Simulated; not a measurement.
# N8, HSE06: a self-consistent calculation at fixed positions

Program: an electronic-structure code (development build), plane waves with its own PAW datasets. The cell is strained, with displaced atoms. It was generated, and needn't be a real material.

## Input

Lengths are in Å, energies in eV and positions fractional. Keys for the starting density, mixing and convergence are left out.

```yaml
crystal:
  lattice:
    - [5.76205381, 0.06492579, 0.06755953]
    - [0.06492579, 5.71146851, 0.0192066]
    - [0.06755953, 0.0192066, 5.63126677]
  atoms:
    - { symbol: "N", position: [0.03839925, 0.05667316, 0.06111614] }
    - { symbol: "N", position: [0.44905577, 0.95327577, 0.55057368] }
    - { symbol: "N", position: [0.55159096, 0.45136001, 0.9456019] }
    - { symbol: "N", position: [0.92438595, 0.54971061, 0.44157205] }
    - { symbol: "N", position: [0.9432434, 0.9442444, 0.95840221] }
    - { symbol: "N", position: [0.52962794, 0.05139551, 0.44585685] }
    - { symbol: "N", position: [0.4375288, 0.54754409, 0.02134832] }
    - { symbol: "N", position: [0.07122779, 0.44316771, 0.55440158] }
kpoints:
  mp_grid: { grid: [2, 2, 3], shift: [0, 0, 0] }
magnetization:
  spin_polarized: false
scf:
  occupations: { method: fermi_dirac }
hamiltonian:
  pseudopotentials: { kind: paw }
  xc: hse06
basis:
  ecutwfc: 420
```

## Result

The hybrid ran on the mesh above. Its free energy and density were then corrected to a 3×3×3 mesh, by adding the change that a PBE run showed between the two meshes.

- Free energy: -3064.3978 eV per cell, -383.0497 eV per atom (its zero depends on the PAW datasets)
- Valence electrons: 40
- k-points at the start of the run: 8
- Spin: not polarised

Electrons near each atom are the smooth valence density's integral over a sphere (radii in Å: N 1.02). The spheres may overlap, only waves up to 11 Å⁻¹ are summed, and the values aren't ionic charges.

| Atom | Electrons |
|---|---|
| N 1 | 5.77 |
| N 2 | 6.23 |
| N 3 | 6.19 |
| N 4 | 5.10 |
| N 5 | 5.77 |
| N 6 | 6.23 |
| N 7 | 6.19 |
| N 8 | 5.10 |

Long-wave Fourier components of the smooth valence density, as its integral over the cell times exp(-iG·r), in electrons:

| h k l | d, Å | Re | Im |
|---|---|---|---|
| 1 0 0 | 5.760 | -0.55 | -0.26 |
| 0 1 0 | 5.710 | -0.05 | -0.36 |
| 0 0 1 | 5.630 | 0.33 | 0.18 |
| 1 1 0 | 4.102 | -0.25 | 0.01 |
| 1 0 1 | 4.074 | 1.14 | -0.63 |
| 0 1 1 | 4.022 | -0.81 | -0.80 |
| 1 -1 0 | 4.010 | 0.67 | 0.06 |
| 0 1 -1 | 3.996 | -0.29 | 1.46 |
| 1 0 -1 | 3.979 | 0.16 | 1.72 |
| 1 1 1 | 3.349 | 23.8 | 1.71 |
| 1 -1 1 | 3.285 | 22.2 | 1.47 |
| 1 1 -1 | 3.282 | 24.2 | 0.65 |
| 1 -1 -1 | 3.248 | 23.4 | 0.82 |
| 2 0 0 | 2.880 | 18.9 | 1.75 |

This state isn't known to be the ground state.
